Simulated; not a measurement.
# Lu6Sb2Fe, a composed functional: a self-consistent calculation at fixed positions

Program: an electronic-structure code (development build), plane waves with its own PAW datasets. The cell is strained, with displaced atoms. It was generated, and needn't be a real material.

## Input

Lengths are in Å, energies in eV and positions fractional. Keys for the starting density, mixing and convergence are left out.

```yaml
crystal:
  lattice:
    - [7.862572, -0.007971, -0.011342]
    - [-3.938189, 6.826917, 0.016782]
    - [-0.005842, 0.006609, 4.050448]
  atoms:
    - { symbol: Lu, position: [0.605551, 0.991868, 0.485812] }
    - { symbol: Lu, position: [0.395912, 0.393628, 0.490295] }
    - { symbol: Lu, position: [0.983738, 0.605853, 0.514528] }
    - { symbol: Sb, position: [0.330708, 0.665971, 0.002379] }
    - { symbol: Sb, position: [0.668577, 0.325925, 0.013005] }
    - { symbol: Lu, position: [0.244122, 0.014147, 0.017066] }
    - { symbol: Lu, position: [0.763485, 0.76526, 0.992052] }
    - { symbol: Lu, position: [0.991203, 0.230098, 0.001918] }
    - { symbol: Fe, position: [0.987673, 0.99317, 0.499549] }
kpoints:
  mp_grid: { grid: [3, 3, 5], shift: [0.0, 0.0, 0.5] }
magnetization:
  spin_polarized: false
scf:
  occupations: { method: fermi_dirac }
  lower_state_search: "off"
hamiltonian:
  pseudopotentials: { kind: paw }
  xc: { exchange: r2scan, correlation: pbesol }
basis:
  ecutwfc: 500
```

## Result

- Free energy: -106044.1059 eV per cell, -11782.6784 eV per atom (its zero depends on the PAW datasets)
- Energy extrapolated to zero smearing: -106043.9915 eV per cell
- Valence electrons: 196
- k-points at the start of the run: 23
- Spin: not polarised

Electrons near each atom are the smooth valence density's integral over a sphere (radii in Å: Lu 1.40, Sb 1.40, Fe 1.40). The spheres may overlap, only waves up to 11 Å⁻¹ are summed, and the values aren't ionic charges.

| Atom | Electrons |
|---|---|
| Lu 1 | 22.86 |
| Lu 2 | 22.82 |
| Lu 3 | 22.82 |
| Sb 4 | 13.36 |
| Sb 5 | 13.41 |
| Lu 6 | 22.95 |
| Lu 7 | 23.02 |
| Lu 8 | 22.99 |
| Fe 9 | 15.79 |

Long-wave Fourier components of the smooth valence density, as its integral over the cell times exp(-iG·r), in electrons:

| h k l | d, Å | Re | Im |
|---|---|---|---|
| 0 1 0 | 6.823 | 17.0 | -0.53 |
| 1 -1 0 | 6.819 | 17.4 | 0.02 |
| 1 0 0 | 6.807 | 14.2 | 4.84 |
| 0 0 1 | 4.050 | 8.78 | -3.67 |
| 1 -2 0 | 3.941 | -4.88 | 9.30 |
| 1 1 0 | 3.934 | -9.95 | 7.51 |
| 2 -1 0 | 3.931 | -7.57 | -8.86 |
| 1 -1 -1 | 3.489 | 7.94 | 1.21 |
| 0 1 1 | 3.488 | 7.44 | -6.86 |
| 1 0 -1 | 3.482 | 11.7 | -6.09 |
| 1 0 1 | 3.479 | 7.38 | 2.13 |
| 0 1 -1 | 3.478 | 14.6 | 0.36 |
| 1 -1 1 | 3.476 | 7.81 | 1.31 |
| 0 2 0 | 3.411 | 10.7 | -1.89 |

This state isn't known to be the ground state.
